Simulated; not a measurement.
# In2S6B2, PBE: a self-consistent calculation at fixed positions

Program: an electronic-structure code (development build), plane waves with its own PAW datasets. The cell is a known structure type with other elements put in, at an estimated volume. It was generated, and needn't be a real material.

## Input

Lengths are in Å, energies in eV and positions fractional. Keys for the starting density, mixing and convergence are left out.

```yaml
crystal:
  lattice:
    - [2.890755, 5.006929, 0.0]
    - [-2.890755, 5.006929, 0.0]
    - [-2.890755, 1.668972, 6.170366]
  atoms:
    - { symbol: In, position: [0.0, 0.0, 0.0] }
    - { symbol: In, position: [0.5, 0.0, 0.5] }
    - { symbol: S, position: [0.9638, 0.7862, 0.75] }
    - { symbol: S, position: [0.25, 0.2138, 0.75] }
    - { symbol: S, position: [0.5362, 0.5, 0.75] }
    - { symbol: S, position: [0.0362, 0.2138, 0.25] }
    - { symbol: S, position: [0.75, 0.7862, 0.25] }
    - { symbol: S, position: [0.4638, 0.5, 0.25] }
    - { symbol: B, position: [0.25, 0.5, 0.75] }
    - { symbol: B, position: [0.75, 0.5, 0.25] }
kpoints:
  mp_grid: { grid: [4, 4, 3], shift: [0.0, 0.0, 0.0] }
magnetization:
  spin_polarized: false
scf:
  occupations: { method: fermi_dirac }
  lower_state_search: "off"
hamiltonian:
  pseudopotentials: { kind: paw }
  xc: pbe
basis:
  ecutwfc: 420
```

## Result

- Free energy: -16921.4505 eV per cell, -1692.1451 eV per atom (its zero depends on the PAW datasets)
- Energy extrapolated to zero smearing: -16921.4491 eV per cell
- Valence electrons: 68
- k-points at the start of the run: 17
- Spin: not polarised

Electrons near each atom are the smooth valence density's integral over a sphere (radii in Å: In 1.40, S 1.32, B 1.15). The spheres may overlap, only waves up to 11 Å⁻¹ are summed, and the values aren't ionic charges.

| Atom | Electrons |
|---|---|
| In 1 | 11.45 |
| In 2 | 11.45 |
| S 3 | 5.73 |
| S 4 | 5.73 |
| S 5 | 5.73 |
| S 6 | 5.73 |
| S 7 | 5.73 |
| S 8 | 5.73 |
| B 9 | 4.15 |
| B 10 | 4.15 |

Long-wave Fourier components of the smooth valence density, as its integral over the cell times exp(-iG·r), in electrons:

| h k l | d, Å | Re | Im |
|---|---|---|---|
| 0 1 0 | 4.404 | 10.7 | 0.00 |
| 1 0 -1 | 4.404 | 10.7 | 0.00 |
| 1 1 1 | 4.404 | 10.7 | 0.00 |
| 0 1 2 | 3.398 | 23.1 | 0.00 |
| 1 1 -1 | 3.398 | 23.1 | 0.00 |
| 1 0 1 | 3.398 | 23.1 | 0.00 |
| 0 0 2 | 3.085 | -4.15 | 0.00 |
| 1 2 1 | 2.891 | 10.5 | 0.00 |
| 1 -1 -1 | 2.891 | 10.5 | 0.00 |
| 2 1 0 | 2.891 | 10.5 | 0.00 |
| 1 2 0 | 2.618 | -9.70 | 0.00 |
| 1 2 2 | 2.618 | 9.70 | 0.00 |
| 1 -1 0 | 2.618 | 9.70 | 0.00 |
| 1 -1 -2 | 2.618 | -9.70 | 0.00 |

This state isn't known to be the ground state.
